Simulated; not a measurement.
# Be2Si2Na2, a composed functional: a self-consistent calculation at fixed positions

Program: an electronic-structure code (development build), plane waves with its own PAW datasets. The cell is a known structure type with other elements put in, at an estimated volume. It was generated, and needn't be a real material.

## Input

Lengths are in Å, energies in eV and positions fractional. Keys for the starting density, mixing and convergence are left out.

```yaml
crystal:
  lattice:
    - [4.009812, 0.0, 0.0]
    - [0.0, 4.009812, 0.0]
    - [0.0, 0.0, 7.1556]
  atoms:
    - { symbol: Be, position: [0.75, 0.25, 0.0] }
    - { symbol: Be, position: [0.25, 0.75, 0.0] }
    - { symbol: Si, position: [0.25, 0.25, 0.223] }
    - { symbol: Si, position: [0.75, 0.75, 0.777] }
    - { symbol: Na, position: [0.25, 0.25, 0.622] }
    - { symbol: Na, position: [0.75, 0.75, 0.378] }
kpoints:
  mp_grid: { grid: [5, 5, 3], shift: [0.5, 0.5, 0.5] }
magnetization:
  spin_polarized: false
scf:
  occupations: { method: fermi_dirac }
  lower_state_search: "off"
hamiltonian:
  pseudopotentials: { kind: paw }
  xc:
    exchange: { pbe: { weight: 1.0, kappa: 1.268, mu: 0.1204 } }
    correlation: { pbe: { weight: 1.0, beta: 0.0814 } }
basis:
  ecutwfc: 420
```

## Result

- Free energy: -4361.1478 eV per cell, -726.8580 eV per atom (its zero depends on the PAW datasets)
- Energy extrapolated to zero smearing: -4361.1006 eV per cell
- Valence electrons: 30
- k-points at the start of the run: 12
- Spin: not polarised

Electrons near each atom are the smooth valence density's integral over a sphere (radii in Å: Be 1.31, Si 1.40, Na 1.40). The spheres may overlap, only waves up to 11 Å⁻¹ are summed, and the values aren't ionic charges.

| Atom | Electrons |
|---|---|
| Be 1 | 1.51 |
| Be 2 | 1.51 |
| Si 3 | 3.04 |
| Si 4 | 3.04 |
| Na 5 | 8.34 |
| Na 6 | 8.34 |

Long-wave Fourier components of the smooth valence density, as its integral over the cell times exp(-iG·r), in electrons:

| h k l | d, Å | Re | Im |
|---|---|---|---|
| 0 0 1 | 7.156 | -7.72 | 0.00 |
| 0 0 2 | 3.578 | -0.96 | 0.00 |
| 0 1 1 | 3.498 | 6.75 | 0.00 |
| 0 1 -1 | 3.498 | -6.75 | 0.00 |
| 1 0 1 | 3.498 | 6.75 | 0.00 |
| 1 0 -1 | 3.498 | -6.75 | 0.00 |
| 1 1 0 | 2.835 | -13.9 | 0.00 |
| 1 -1 0 | 2.835 | 13.9 | 0.00 |
| 0 1 2 | 2.670 | -12.9 | 0.00 |
| 0 1 -2 | 2.670 | 12.9 | 0.00 |
| 1 0 2 | 2.670 | -12.9 | 0.00 |
| 1 0 -2 | 2.670 | 12.9 | 0.00 |
| 1 1 1 | 2.636 | 9.43 | 0.00 |
| 1 1 -1 | 2.636 | 9.43 | 0.00 |

This state isn't known to be the ground state.
